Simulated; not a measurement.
# Sr2H2C2, r2SCAN: a self-consistent calculation at fixed positions

Program: an electronic-structure code (development build), plane waves with its own PAW datasets. The cell is a known structure type with other elements put in, at an estimated volume, with no exact symmetry. It was generated, and needn't be a real material.

## Input

Lengths are in Å, energies in eV and positions fractional. Keys for the starting density, mixing and convergence are left out.

```yaml
crystal:
  lattice:
    - [3.59427149, 0.00108524, 0.00136818]
    - [0.00108524, 3.52077066, 0.02271198]
    - [0.00264535, 0.04390739, 6.91870489]
  atoms:
    - { symbol: Sr, position: [0.995748, 0.503035, 0.198641] }
    - { symbol: Sr, position: [0.490021, 0.000734, 0.800906] }
    - { symbol: H, position: [0.009237, 0.991153, 0.993105] }
    - { symbol: H, position: [0.499374, 0.496883, 0.005419] }
    - { symbol: C, position: [0.00163, 0.501881, 0.700387] }
    - { symbol: C, position: [0.502867, 0.009498, 0.298554] }
kpoints:
  mp_grid: { grid: [5, 5, 3], shift: [0.0, 0.0, 0.5] }
magnetization:
  spin_polarized: false
scf:
  occupations: { method: fermi_dirac }
  lower_state_search: "off"
hamiltonian:
  pseudopotentials: { kind: paw }
  xc: r2scan
basis:
  ecutwfc: 500
```

## Result

- Free energy: -7636.5030 eV per cell, -1272.7505 eV per atom (its zero depends on the PAW datasets)
- Energy extrapolated to zero smearing: -7636.4060 eV per cell
- Valence electrons: 30
- k-points at the start of the run: 38
- Spin: not polarised

Electrons near each atom are the smooth valence density's integral over a sphere (radii in Å: Sr 1.40, H 0.66, C 1.06). The spheres may overlap, only waves up to 11 Å⁻¹ are summed, and the values aren't ionic charges.

| Atom | Electrons |
|---|---|
| Sr 1 | 8.28 |
| Sr 2 | 8.29 |
| H 3 | 0.69 |
| H 4 | 0.69 |
| C 5 | 3.22 |
| C 6 | 3.22 |

Long-wave Fourier components of the smooth valence density, as its integral over the cell times exp(-iG·r), in electrons:

| h k l | d, Å | Re | Im |
|---|---|---|---|
| 0 0 1 | 6.918 | 5.06 | 0.01 |
| 1 0 0 | 3.594 | 0.01 | -0.23 |
| 0 1 0 | 3.521 | 0.00 | -0.02 |
| 0 0 2 | 3.459 | -11.4 | -0.04 |
| 1 0 1 | 3.191 | 0.49 | -4.97 |
| 1 0 -1 | 3.188 | -0.49 | 4.74 |
| 0 1 1 | 3.154 | -0.05 | 5.01 |
| 0 1 -1 | 3.122 | 0.06 | -4.77 |
| 1 1 0 | 2.516 | -9.32 | -0.04 |
| 1 -1 0 | 2.514 | -9.30 | -0.56 |
| 1 0 2 | 2.493 | 0.19 | -6.15 |
| 1 0 -2 | 2.491 | -0.14 | 6.24 |
| 0 1 2 | 2.483 | 0.10 | 6.43 |
| 0 1 -2 | 2.452 | -0.15 | -6.19 |

This state isn't known to be the ground state.
